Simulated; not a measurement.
# N8Zn3Ge4, a composed functional: a self-consistent calculation at fixed positions

Program: an electronic-structure code (development build), plane waves with its own PAW datasets. The cell is a crystal's, with a point defect. It was generated, and needn't be a real material.

## Input

Lengths are in Å, energies in eV and positions fractional. Keys for the starting density, mixing and convergence are left out.

```yaml
crystal:
  lattice:
    - [5.519058, -0.083558, -0.109891]
    - [-0.098679, 6.399349, -0.211897]
    - [-0.104652, -0.170873, 5.525386]
  atoms:
    - { symbol: "N", position: [0.081712, 0.095436, 0.348892] }
    - { symbol: "N", position: [0.955037, 0.875619, 0.854799] }
    - { symbol: "N", position: [0.410407, 0.613967, 0.863644] }
    - { symbol: "N", position: [0.568134, 0.383807, 0.340606] }
    - { symbol: Zn, position: [0.086705, 0.630257, 0.005749] }
    - { symbol: Zn, position: [0.941896, 0.378363, 0.500684] }
    - { symbol: Zn, position: [0.593228, 0.888459, 0.994546] }
    - { symbol: Ge, position: [0.101379, 0.13378, 0.020934] }
    - { symbol: Ge, position: [0.917963, 0.867241, 0.507999] }
    - { symbol: Ge, position: [0.432464, 0.619503, 0.501748] }
    - { symbol: Ge, position: [0.584372, 0.366388, 0.005999] }
    - { symbol: "N", position: [0.115396, 0.652148, 0.384989] }
    - { symbol: "N", position: [0.916871, 0.374156, 0.892396] }
    - { symbol: "N", position: [0.411161, 0.136791, 0.89269] }
    - { symbol: "N", position: [0.580795, 0.846446, 0.367742] }
kpoints:
  mp_grid: { grid: [3, 3, 3], shift: [0.0, 0.0, 0.0] }
magnetization:
  spin_polarized: false
scf:
  occupations: { method: fermi_dirac, width: 0.0924 }
  lower_state_search: "off"
hamiltonian:
  pseudopotentials: { kind: paw }
  xc: { exchange: { pbe: 0.14, b88: 0.86 }, correlation: lda }
basis:
  ecutwfc: 420
```

## Result

- Free energy: -30564.2668 eV per cell, -2037.6178 eV per atom (its zero depends on the PAW datasets)
- Energy extrapolated to zero smearing: -30564.1431 eV per cell
- Valence electrons: 132
- k-points at the start of the run: 14
- Spin: not polarised

Electrons near each atom are the smooth valence density's integral over a sphere (radii in Å: N 1.02, Zn 1.40, Ge 1.40). The spheres may overlap, only waves up to 11 Å⁻¹ are summed, and the values aren't ionic charges.

| Atom | Electrons |
|---|---|
| N 1 | 4.85 |
| N 2 | 4.94 |
| N 3 | 4.86 |
| N 4 | 4.87 |
| Zn 5 | 11.98 |
| Zn 6 | 11.33 |
| Zn 7 | 11.57 |
| Ge 8 | 13.77 |
| Ge 9 | 13.65 |
| Ge 10 | 13.90 |
| Ge 11 | 13.91 |
| N 12 | 5.01 |
| N 13 | 4.91 |
| N 14 | 5.00 |
| N 15 | 4.82 |

Long-wave Fourier components of the smooth valence density, as its integral over the cell times exp(-iG·r), in electrons:

| h k l | d, Å | Re | Im |
|---|---|---|---|
| 0 1 0 | 6.387 | -7.73 | 7.92 |
| 1 0 0 | 5.514 | 8.63 | 1.47 |
| 0 0 1 | 5.513 | 11.6 | -2.42 |
| 0 1 -1 | 4.314 | 9.73 | -15.0 |
| 1 -1 0 | 4.242 | 8.38 | 7.21 |
| 1 1 0 | 4.109 | 12.2 | -0.73 |
| 0 1 1 | 4.046 | 5.89 | -15.5 |
| 1 0 -1 | 3.980 | -7.75 | -5.08 |
| 1 0 1 | 3.822 | -9.44 | -4.20 |
| 1 1 -1 | 3.414 | -6.56 | 2.83 |
| 1 -1 1 | 3.382 | -5.53 | -13.9 |
| 1 -1 -1 | 3.343 | -4.44 | -10.9 |
| 0 2 0 | 3.194 | -2.01 | 8.69 |
| 1 1 1 | 3.187 | -11.2 | 0.27 |

This state isn't known to be the ground state.
